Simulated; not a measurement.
# PClSe2, a composed functional: a self-consistent calculation at fixed positions

Program: an electronic-structure code (development build), plane waves with its own PAW datasets. The cell is a known structure type with other elements put in, then strained and with its atoms displaced. It was generated, and needn't be a real material.

## Input

Lengths are in Å, energies in eV and positions fractional. Keys for the starting density, mixing and convergence are left out.

```yaml
crystal:
  lattice:
    - [2.160685, 3.88079, 0.006132]
    - [-2.252086, 3.93356, -0.00261]
    - [-2.207328, 1.332098, 7.11821]
  atoms:
    - { symbol: P, position: [0.463134, 0.078895, 0.439925] }
    - { symbol: Cl, position: [0.049543, 0.891181, 0.950462] }
    - { symbol: Se, position: [0.184502, 0.560638, 0.728968] }
    - { symbol: Se, position: [0.850414, 0.453504, 0.28435] }
kpoints:
  mp_grid: { grid: [3, 3, 2], shift: [0, 0, 0] }
magnetization:
  spin_polarized: false
scf:
  occupations: { method: fermi_dirac }
hamiltonian:
  pseudopotentials: { kind: paw }
  xc:
    exchange: pbe
    correlation: pbe
    exx: [{ coeff: 0.324, omega: 0.518 }, { coeff: 0.083 }]
basis:
  ecutwfc: 420
```

## Result

The hybrid ran on the mesh above. Its free energy and density were then corrected to a 5×5×3 mesh, by adding the change that a PBE run showed between the two meshes.

- Free energy: -12775.1568 eV per cell, -3193.7892 eV per atom (its zero depends on the PAW datasets)
- Valence electrons: 44
- k-points at the start of the run: 10
- Spin: not polarised

Electrons near each atom are the smooth valence density's integral over a sphere (radii in Å: P 1.39, Cl 1.28, Se 1.40). The spheres may overlap, only waves up to 11 Å⁻¹ are summed, and the values aren't ionic charges.

| Atom | Electrons |
|---|---|
| P 1 | 3.84 |
| Cl 2 | 6.06 |
| Se 3 | 14.55 |
| Se 4 | 14.69 |

Long-wave Fourier components of the smooth valence density, as its integral over the cell times exp(-iG·r), in electrons:

| h k l | d, Å | Re | Im |
|---|---|---|---|
| 0 0 1 | 7.122 | -2.95 | 0.66 |
| 1 1 0 | 3.842 | -2.63 | 2.91 |
| 0 1 1 | 3.817 | -3.94 | 4.43 |
| 1 0 0 | 3.747 | 13.9 | -3.09 |
| 1 1 1 | 3.670 | -16.5 | 7.49 |
| 0 1 0 | 3.651 | -17.3 | 2.66 |
| 1 0 -1 | 3.579 | -16.7 | -1.28 |
| 0 0 2 | 3.561 | -17.2 | 5.88 |
| 1 1 -1 | 3.152 | 27.0 | -3.34 |
| 0 1 2 | 3.135 | 24.8 | 1.25 |
| 1 0 1 | 3.104 | 21.5 | -1.70 |
| 1 1 2 | 2.885 | 11.0 | -0.50 |
| 0 1 -1 | 2.877 | 12.3 | 2.18 |
| 1 0 -2 | 2.836 | -2.91 | -1.79 |

This state isn't known to be the ground state.
